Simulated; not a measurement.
# SnLiPd2, HSE06: a self-consistent calculation at fixed positions

Program: an electronic-structure code (development build), plane waves with its own PAW datasets. The cell is strained, with displaced atoms. It was generated, and needn't be a real material.

## Input

Lengths are in Å, energies in eV and positions fractional. Keys for the starting density, mixing and convergence are left out.

```yaml
crystal:
  lattice:
    - [-0.012736, 3.133295, 3.135868]
    - [3.132093, -0.000933, 3.124066]
    - [3.122132, 3.111531, 0.009028]
  atoms:
    - { symbol: Sn, position: [0.056473, 0.954229, 0.008017] }
    - { symbol: Li, position: [0.456545, 0.52771, 0.496846] }
    - { symbol: Pd, position: [0.221479, 0.247432, 0.350884] }
    - { symbol: Pd, position: [0.724165, 0.73774, 0.772127] }
kpoints:
  mp_grid: { grid: [3, 3, 3], shift: [0, 0, 0] }
magnetization:
  spin_polarized: false
scf:
  occupations: { method: fermi_dirac }
hamiltonian:
  pseudopotentials: { kind: paw }
  xc: hse06
basis:
  ecutwfc: 420
```

## Result

The hybrid ran on the mesh above. Its free energy and density were then corrected to a 5×5×5 mesh, by adding the change that a PBE run showed between the two meshes.

- Free energy: -20185.8203 eV per cell, -5046.4551 eV per atom (its zero depends on the PAW datasets)
- Valence electrons: 53
- k-points at the start of the run: 14
- Spin: not polarised

Electrons near each atom are the smooth valence density's integral over a sphere (radii in Å: Sn 1.40, Li 1.40, Pd 1.40). The spheres may overlap, only waves up to 11 Å⁻¹ are summed, and the values aren't ionic charges.

| Atom | Electrons |
|---|---|
| Sn 1 | 12.59 |
| Li 2 | 3.12 |
| Pd 3 | 17.55 |
| Pd 4 | 17.49 |

Long-wave Fourier components of the smooth valence density, as its integral over the cell times exp(-iG·r), in electrons:

| h k l | d, Å | Re | Im |
|---|---|---|---|
| 1 0 0 | 3.629 | 7.00 | -3.80 |
| 0 1 0 | 3.611 | 6.12 | 2.99 |
| 1 1 1 | 3.609 | 14.2 | -2.55 |
| 0 0 1 | 3.595 | 1.19 | 1.95 |
| 0 1 1 | 3.133 | -11.8 | 9.51 |
| 1 1 0 | 3.125 | -13.2 | -5.62 |
| 1 0 1 | 3.123 | -13.3 | 2.27 |
| 1 -1 0 | 2.220 | 23.2 | -0.75 |
| 2 1 1 | 2.216 | 23.2 | -2.08 |
| 1 0 -1 | 2.214 | 21.2 | 7.38 |
| 1 2 1 | 2.212 | 23.6 | -1.07 |
| 1 1 2 | 2.204 | 19.9 | -8.56 |
| 0 1 -1 | 2.202 | 22.1 | 8.61 |
| 1 -1 -1 | 1.894 | -0.70 | -5.23 |

This state isn't known to be the ground state.
